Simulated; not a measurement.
# Cd2In4S8, r2SCAN: a self-consistent calculation at fixed positions

Program: an electronic-structure code (development build), plane waves with its own PAW datasets. The cell is strained, with displaced atoms. It was generated, and needn't be a real material.

## Input

Lengths are in Å, energies in eV and positions fractional. Keys for the starting density, mixing and convergence are left out.

```yaml
crystal:
  lattice:
    - [0.002278, 5.524679, 5.514618]
    - [5.508579, 0.002147, 5.514748]
    - [5.512963, 5.529193, -0.002237]
  atoms:
    - { symbol: Cd, position: [0.978768, 0.01092, 0.021718] }
    - { symbol: Cd, position: [0.250522, 0.252552, 0.238935] }
    - { symbol: In, position: [0.666981, 0.629972, 0.594327] }
    - { symbol: In, position: [0.102602, 0.644475, 0.582269] }
    - { symbol: In, position: [0.57332, 0.65604, 0.129749] }
    - { symbol: In, position: [0.607376, 0.151256, 0.614258] }
    - { symbol: S, position: [0.40854, 0.415842, 0.378081] }
    - { symbol: S, position: [0.378786, 0.873947, 0.860959] }
    - { symbol: S, position: [0.387921, 0.388691, 0.882301] }
    - { symbol: S, position: [0.865831, 0.407449, 0.835172] }
    - { symbol: S, position: [0.840575, 0.399942, 0.374536] }
    - { symbol: S, position: [0.868828, 0.829878, 0.8952] }
    - { symbol: S, position: [0.374304, 0.895513, 0.365675] }
    - { symbol: S, position: [0.879665, 0.884544, 0.404159] }
kpoints:
  mp_grid: { grid: [3, 3, 3], shift: [0.0, 0.5, 0.5] }
magnetization:
  spin_polarized: false
scf:
  occupations: { method: methfessel_paxton, width: 0.2266 }
  lower_state_search: "off"
hamiltonian:
  pseudopotentials: { kind: paw }
  xc: r2scan
basis:
  ecutwfc: 500
```

## Result

- Free energy: -46238.1230 eV per cell, -3302.7231 eV per atom (its zero depends on the PAW datasets)
- Energy extrapolated to zero smearing: -46238.1230 eV per cell
- Valence electrons: 140
- k-points at the start of the run: 14
- Spin: not polarised

Electrons near each atom are the smooth valence density's integral over a sphere (radii in Å: Cd 1.40, In 1.40, S 1.32). The spheres may overlap, only waves up to 11 Å⁻¹ are summed, and the values aren't ionic charges.

| Atom | Electrons |
|---|---|
| Cd 1 | 18.68 |
| Cd 2 | 18.91 |
| In 3 | 11.35 |
| In 4 | 11.48 |
| In 5 | 11.46 |
| In 6 | 11.29 |
| S 7 | 5.55 |
| S 8 | 5.30 |
| S 9 | 5.34 |
| S 10 | 5.38 |
| S 11 | 5.35 |
| S 12 | 5.24 |
| S 13 | 5.40 |
| S 14 | 5.56 |

Long-wave Fourier components of the smooth valence density, as the integral over the cell of the density times exp(-iG·r), in electrons:

| h k l | d, Å | Re | Im |
|---|---|---|---|
| 0 0 1 | 6.375 | -1.57 | -8.22 |
| 1 1 1 | 6.371 | 2.94 | -3.90 |
| 0 1 0 | 6.368 | 0.63 | 0.78 |
| 1 0 0 | 6.368 | 0.28 | 1.35 |
| 1 0 1 | 5.526 | -6.71 | -2.44 |
| 1 1 0 | 5.516 | -0.65 | 1.17 |
| 0 1 1 | 5.510 | 5.24 | -4.68 |
| 0 1 -1 | 3.905 | 30.2 | -0.39 |
| 1 1 2 | 3.904 | 29.8 | 9.01 |
| 2 1 1 | 3.903 | 32.2 | 4.49 |
| 1 -1 0 | 3.899 | 30.0 | -2.48 |
| 1 0 -1 | 3.899 | 29.9 | -4.47 |
| 1 2 1 | 3.897 | 31.9 | 1.10 |
| 1 0 2 | 3.332 | 24.5 | 23.3 |

This state isn't known to be the ground state.
